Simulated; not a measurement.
# Tl2Fe2O6, a composed functional: a self-consistent calculation at fixed positions

Program: an electronic-structure code (development build), plane waves with its own PAW datasets. The cell is a known structure type with other elements put in, at an estimated volume. It was generated, and needn't be a real material.

## Input

Lengths are in Å, energies in eV and positions fractional. Keys for the starting density, mixing and convergence are left out.

```yaml
crystal:
  lattice:
    - [2.78491016, 4.82359486, 0.0]
    - [-2.78491016, 4.82359486, 0.0]
    - [0.0, -3.21572723, 4.62245582]
  atoms:
    - { symbol: Tl, position: [0.0, 0.0, 0.0] }
    - { symbol: Tl, position: [0.5, 0.5, 0.5] }
    - { symbol: Fe, position: [0.22236, 0.22236, 0.66708] }
    - { symbol: Fe, position: [0.72236, 0.72236, 0.16708] }
    - { symbol: O, position: [0.40324, 0.52224, 0.86302] }
    - { symbol: O, position: [0.93754, 0.40324, 0.86302] }
    - { symbol: O, position: [0.52224, 0.93754, 0.86302] }
    - { symbol: O, position: [0.43754, 0.02224, 0.36302] }
    - { symbol: O, position: [0.02224, 0.90324, 0.36302] }
    - { symbol: O, position: [0.90324, 0.43754, 0.36302] }
kpoints:
  mp_grid: { grid: [4, 4, 4], shift: [0.0, 0.0, 0.0] }
magnetization:
  spin_polarized: false
scf:
  occupations: { method: fermi_dirac }
  lower_state_search: "off"
hamiltonian:
  pseudopotentials: { kind: paw }
  xc: { exchange: { b88: 0.62, rpw86: 0.38 }, correlation: lda }
total_charge: 2
basis:
  ecutwfc: 420
```

## Result

- Free energy: -35720.5027 eV per cell, -3572.0503 eV per atom (its zero depends on the PAW datasets)
- Energy extrapolated to zero smearing: -35720.2690 eV per cell
- Valence electrons: 92
- k-points at the start of the run: 13
- Spin: not polarised

Electrons near each atom are the smooth valence density's integral over a sphere (radii in Å: Tl 1.40, Fe 1.40, O 0.95). The spheres may overlap, only waves up to 11 Å⁻¹ are summed, and the values aren't ionic charges.

| Atom | Electrons |
|---|---|
| Tl 1 | 10.97 |
| Tl 2 | 10.97 |
| Fe 3 | 15.79 |
| Fe 4 | 15.79 |
| O 5 | 5.50 |
| O 6 | 5.50 |
| O 7 | 5.50 |
| O 8 | 5.50 |
| O 9 | 5.50 |
| O 10 | 5.50 |

Long-wave Fourier components of the smooth valence density, as its integral over the cell times exp(-iG·r), in electrons:

| h k l | d, Å | Re | Im |
|---|---|---|---|
| 0 1 -1 | 3.960 | -12.8 | 15.1 |
| 1 0 -1 | 3.960 | -12.8 | 15.1 |
| 1 1 0 | 3.960 | -12.8 | -15.1 |
| 0 1 1 | 2.815 | 24.9 | 7.81 |
| 1 0 1 | 2.815 | 24.9 | 7.81 |
| 1 1 -2 | 2.815 | 24.9 | -7.81 |
| 1 2 -1 | 2.785 | 24.9 | 0.00 |
| 2 1 -1 | 2.785 | 24.9 | 0.00 |
| 1 -1 0 | 2.785 | 24.9 | 0.00 |
| 1 2 0 | 2.385 | -7.85 | 6.70 |
| 2 1 0 | 2.385 | 7.85 | -6.70 |
| 1 2 -2 | 2.385 | 7.85 | 6.70 |
| 1 -1 1 | 2.385 | -7.85 | 6.70 |
| 1 -1 -1 | 2.385 | 7.85 | 6.70 |

This state isn't known to be the ground state.
